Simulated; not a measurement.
# La2B4C4, PBE: a self-consistent calculation at fixed positions

Program: an electronic-structure code (development build), plane waves with its own PAW datasets. The cell is disordered. It was generated, and needn't be a real material.

## Input

Lengths are in Å, energies in eV and positions fractional. Keys for the starting density, mixing and convergence are left out.

```yaml
crystal:
  lattice:
    - [5.095207, -0.246681, 0.56407]
    - [-0.535389, 4.148967, 0.856148]
    - [0.317664, 0.130102, 5.579069]
  atoms:
    - { symbol: La, position: [0.134238, 0.10752, 0.975309] }
    - { symbol: La, position: [0.331035, 0.617875, 0.418899] }
    - { symbol: B, position: [0.842954, 0.75574, 0.398643] }
    - { symbol: B, position: [0.755482, 0.745632, 0.848715] }
    - { symbol: B, position: [0.630667, 0.137072, 0.097658] }
    - { symbol: B, position: [0.840589, 0.165693, 0.641079] }
    - { symbol: C, position: [0.40203, 0.689989, 0.846774] }
    - { symbol: C, position: [0.936415, 0.510965, 0.187201] }
    - { symbol: C, position: [0.662916, 0.236559, 0.390857] }
    - { symbol: C, position: [0.607661, 0.412267, 0.73613] }
kpoints:
  mp_grid: { grid: [4, 5, 4], shift: [0.0, 0.5, 0.5] }
magnetization:
  spin_polarized: false
scf:
  occupations: { method: fermi_dirac }
  lower_state_search: "off"
hamiltonian:
  pseudopotentials: { kind: paw }
  xc: pbe
basis:
  ecutwfc: 420
```

## Result

- Free energy: -14114.1861 eV per cell, -1411.4186 eV per atom (its zero depends on the PAW datasets)
- Energy extrapolated to zero smearing: -14114.1069 eV per cell
- Valence electrons: 50
- k-points at the start of the run: 40
- Spin: not polarised

Electrons near each atom are the smooth valence density's integral over a sphere (radii in Å: La 1.40, B 1.15, C 1.06). The spheres may overlap, only waves up to 11 Å⁻¹ are summed, and the values aren't ionic charges.

| Atom | Electrons |
|---|---|
| La 1 | 8.61 |
| La 2 | 8.50 |
| B 3 | 2.67 |
| B 4 | 2.85 |
| B 5 | 2.61 |
| B 6 | 2.89 |
| C 7 | 3.65 |
| C 8 | 3.73 |
| C 9 | 3.75 |
| C 10 | 3.78 |

Long-wave Fourier components of the smooth valence density, as its integral over the cell times exp(-iG·r), in electrons:

| h k l | d, Å | Re | Im |
|---|---|---|---|
| 0 0 1 | 5.343 | 1.22 | -0.68 |
| 1 0 0 | 4.968 | -1.56 | -0.25 |
| 0 1 0 | 4.092 | -3.69 | -0.40 |
| 1 0 1 | 4.077 | 4.52 | -5.40 |
| 0 1 1 | 3.721 | 6.75 | -1.48 |
| 1 -1 0 | 3.506 | 0.02 | 2.47 |
| 1 0 -1 | 3.316 | 4.51 | 0.33 |
| 1 -1 -1 | 3.026 | 4.97 | -7.85 |
| 1 1 1 | 2.933 | -1.22 | -2.96 |
| 0 1 -1 | 2.920 | 4.44 | -3.13 |
| 1 1 0 | 2.898 | 6.60 | -1.35 |
| 1 -1 1 | 2.845 | 3.30 | 2.75 |
| 0 0 2 | 2.672 | 1.16 | 5.75 |
| 1 0 2 | 2.583 | 4.38 | -7.98 |

This state isn't known to be the ground state.
